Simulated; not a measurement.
# CuCl2Ca2O2, r2SCAN +U: a self-consistent calculation at fixed positions

Program: an electronic-structure code (development build), plane waves with its own PAW datasets. The cell matches entry 1550295 of the Crystallography Open Database, at 1.049 times its volume per atom.

## Input

Lengths are in Å, energies in eV and positions fractional. Keys for the starting density, mixing and convergence are left out.

```yaml
crystal:
  lattice:
    - [-1.96498484, 1.96498484, 7.63646553]
    - [1.96498484, -1.96498484, 7.63646553]
    - [1.96498484, 1.96498484, -7.63646553]
  atoms:
    - { symbol: Cu, position: [0.5, 0.5, 0.0] }
    - { symbol: Cl, position: [0.31738, 0.31738, 0.0] }
    - { symbol: Cl, position: [0.68262, 0.68262, 0.0] }
    - { symbol: Ca, position: [0.10434, 0.10434, 0.0] }
    - { symbol: Ca, position: [0.89566, 0.89566, 0.0] }
    - { symbol: O, position: [0.5, 0.0, 0.5] }
    - { symbol: O, position: [0.0, 0.5, 0.5] }
kpoints:
  mp_grid: { grid: [5, 5, 6], shift: [0.0, 0.0, 0.0] }
magnetization:
  spin_polarized: true
scf:
  occupations: { method: fermi_dirac }
hamiltonian:
  pseudopotentials: { kind: paw }
  xc: r2scan
  hubbard:
    projectors: all-electron-ortho-atomic
    sites: [{ species: Cu, l: d, u_eff: 3.53 }]
basis:
  ecutwfc: 500
```

## Result

- Free energy: -13589.0898 eV per cell, -1941.2985 eV per atom (its zero depends on the PAW datasets)
- Energy extrapolated to zero smearing: -13589.0819 eV per cell
- Valence electrons: 65
- k-points at the start of the run: 48
- Spin: collinear
- Total spin moment of the cell: about 0.8 μB

Electrons near each atom are the smooth valence density's integral over a sphere (radii in Å: Cu 1.40, Cl 1.28, Ca 1.40, O 0.95). The spheres may overlap, only waves up to 11 Å⁻¹ are summed, and the values aren't ionic charges. The spin moments are the program's own, from other spheres that don't overlap.

| Atom | Electrons | Spin moment, μB |
|---|---|---|
| Cu 1 | 19.01 | 0.56 |
| Cl 2 | 6.25 | 0.00 |
| Cl 3 | 6.25 | 0.00 |
| Ca 4 | 8.39 | 0.00 |
| Ca 5 | 8.39 | 0.00 |
| O 6 | 5.71 | 0.09 |
| O 7 | 5.71 | 0.09 |

Eigenvalues of the Hubbard occupation matrices (spin up; spin down):

- Cu 1 3d: 0.96 0.98 1.00 1.00 1.00; 0.45 0.98 1.00 1.00 1.00

Long-wave Fourier components of the smooth valence density, as its integral over the cell times exp(-iG·r), in electrons:

| h k l | d, Å | Re | Im |
|---|---|---|---|
| 1 1 -1 | 7.636 | 25.8 | 0.00 |
| 2 2 -2 | 3.818 | 13.5 | 0.00 |
| 1 0 -1 | 3.806 | -9.10 | 0.00 |
| 0 1 0 | 3.806 | -9.10 | 0.00 |
| 0 1 -1 | 3.806 | -9.10 | 0.00 |
| 1 0 0 | 3.806 | -9.10 | 0.00 |
| 2 1 -2 | 3.111 | -11.9 | 0.00 |
| 1 2 -2 | 3.111 | -11.9 | 0.00 |
| 2 1 -1 | 3.111 | -11.9 | 0.00 |
| 1 2 -1 | 3.111 | -11.9 | 0.00 |
| 0 0 1 | 2.779 | 22.1 | 0.00 |
| 1 -1 0 | 2.779 | 22.1 | 0.00 |
| 1 1 -2 | 2.611 | 4.18 | 0.00 |
| 2 0 -1 | 2.611 | 4.18 | 0.00 |

This state isn't known to be the ground state.
